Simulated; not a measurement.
# CH4, r2SCAN: a self-consistent calculation at fixed positions

Program: an electronic-structure code (development build), plane waves with its own PAW datasets. The system is an isolated atom, molecule or cluster in a periodic box.

## Input

Lengths are in Å, energies in eV and positions fractional. Keys for the starting density, mixing and convergence are left out.

```yaml
crystal:
  lattice:
    - [10.839283, 0.0, 0.0]
    - [0.0, 10.6333, 0.0]
    - [0.0, 0.0, 10.82195]
  atoms:
    - { symbol: C, position: [0.501842786, 0.508647889, 0.484491443] }
    - { symbol: H, position: [0.577394717, 0.557708111, 0.451789171] }
    - { symbol: H, position: [0.525211801, 0.471489451, 0.576717856] }
    - { symbol: H, position: [0.422605283, 0.569208219, 0.492657544] }
    - { symbol: H, position: [0.481347646, 0.430791781, 0.423282144] }
kpoints:
  mp_grid: { grid: [1, 1, 1], shift: [0.0, 0.0, 0.0] }
magnetization:
  spin_polarized: false
scf:
  occupations: { method: fixed }
  lower_state_search: "off"
hamiltonian:
  pseudopotentials: { kind: paw }
  xc: r2scan
basis:
  ecutwfc: 500
```

## Result

- Free energy: -316.6344 eV per cell, -63.3269 eV per atom (its zero depends on the PAW datasets)
- Valence electrons: 8
- k-points at the start of the run: 1
- Spin: not polarised

Electrons near each atom are the smooth valence density's integral over a sphere (radii in Å: C 1.06, H 0.66). The spheres may overlap, only waves up to 11 Å⁻¹ are summed, and the values aren't ionic charges.

| Atom | Electrons |
|---|---|
| C 1 | 4.68 |
| H 2 | 0.95 |
| H 3 | 0.86 |
| H 4 | 0.89 |
| H 5 | 0.88 |

Long-wave Fourier components of the smooth valence density, as its integral over the cell times exp(-iG·r), in electrons:

| h k l | d, Å | Re | Im |
|---|---|---|---|
| 1 0 0 | 10.839 | -7.48 | 0.08 |
| 0 0 1 | 10.822 | -7.44 | -0.70 |
| 0 1 0 | 10.633 | -7.44 | 0.38 |
| 1 0 1 | 7.658 | 6.94 | 0.59 |
| 1 0 -1 | 7.658 | 6.95 | -0.70 |
| 1 1 0 | 7.591 | 6.97 | -0.39 |
| 1 -1 0 | 7.591 | 6.96 | 0.20 |
| 0 1 1 | 7.585 | 6.96 | 0.23 |
| 0 1 -1 | 7.585 | 6.89 | -1.03 |
| 1 1 1 | 6.214 | -6.51 | -0.12 |
| 1 1 -1 | 6.214 | -6.47 | 0.91 |
| 1 -1 1 | 6.214 | -6.44 | -0.89 |
| 1 -1 -1 | 6.214 | -6.49 | 0.39 |
| 2 0 0 | 5.420 | 6.11 | -0.15 |

This state isn't known to be the ground state.
